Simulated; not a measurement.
# ScRb2Zn6, PBE: a self-consistent calculation at fixed positions

Program: an electronic-structure code (development build), plane waves with its own PAW datasets. The cell is disordered. It was generated, and needn't be a real material.

## Input

Lengths are in Å, energies in eV and positions fractional. Keys for the starting density, mixing and convergence are left out.

```yaml
crystal:
  lattice:
    - [5.679328, 0.601233, 0.855471]
    - [0.872604, 6.887633, 0.621673]
    - [0.670272, 1.111204, 5.103372]
  atoms:
    - { symbol: Sc, position: [0.234581, 0.217965, 0.058392] }
    - { symbol: Rb, position: [0.384831, 0.458396, 0.409708] }
    - { symbol: Rb, position: [0.856739, 0.135783, 0.724245] }
    - { symbol: Zn, position: [0.630941, 0.794133, 0.390188] }
    - { symbol: Zn, position: [0.086514, 0.856087, 0.191551] }
    - { symbol: Zn, position: [0.174362, 0.714571, 0.806457] }
    - { symbol: Zn, position: [0.653068, 0.746754, 0.930763] }
    - { symbol: Zn, position: [0.394495, 0.012313, 0.674265] }
    - { symbol: Zn, position: [0.907024, 0.520511, 0.228549] }
kpoints:
  mp_grid: { grid: [4, 3, 4], shift: [0.5, 0.0, 0.5] }
magnetization:
  spin_polarized: false
scf:
  occupations: { method: fermi_dirac }
  lower_state_search: "off"
hamiltonian:
  pseudopotentials: { kind: paw }
  xc: pbe
basis:
  ecutwfc: 420
```

## Result

- Free energy: -28579.3665 eV per cell, -3175.4852 eV per atom (its zero depends on the PAW datasets)
- Energy extrapolated to zero smearing: -28579.2673 eV per cell
- Valence electrons: 101
- k-points at the start of the run: 24
- Spin: not polarised

Electrons near each atom are the smooth valence density's integral over a sphere (radii in Å: Sc 1.40, Rb 1.40, Zn 1.40). The spheres may overlap, only waves up to 11 Å⁻¹ are summed, and the values aren't ionic charges.

| Atom | Electrons |
|---|---|
| Sc 1 | 9.56 |
| Rb 2 | 7.62 |
| Rb 3 | 7.59 |
| Zn 4 | 11.38 |
| Zn 5 | 11.30 |
| Zn 6 | 11.33 |
| Zn 7 | 11.32 |
| Zn 8 | 11.51 |
| Zn 9 | 11.53 |

Long-wave Fourier components of the smooth valence density, as its integral over the cell times exp(-iG·r), in electrons:

| h k l | d, Å | Re | Im |
|---|---|---|---|
| 0 1 0 | 6.536 | 6.87 | 24.7 |
| 1 0 0 | 5.451 | 1.23 | -7.20 |
| 0 0 1 | 4.865 | 6.82 | -3.47 |
| 1 1 0 | 4.570 | -16.0 | -7.70 |
| 0 1 1 | 4.503 | 1.88 | 18.7 |
| 1 1 1 | 4.222 | -3.78 | 6.06 |
| 1 0 1 | 4.144 | 19.1 | -15.7 |
| 1 -1 0 | 3.885 | 1.88 | -4.13 |
| 0 1 -1 | 3.492 | -3.70 | -10.6 |
| 1 0 -1 | 3.269 | 5.16 | 6.74 |
| 0 2 0 | 3.268 | -11.7 | 0.47 |
| 1 2 1 | 3.150 | 14.0 | -1.11 |
| 0 2 1 | 3.113 | 1.09 | -10.8 |
| 1 -1 1 | 3.055 | -1.48 | -18.9 |

This state isn't known to be the ground state.
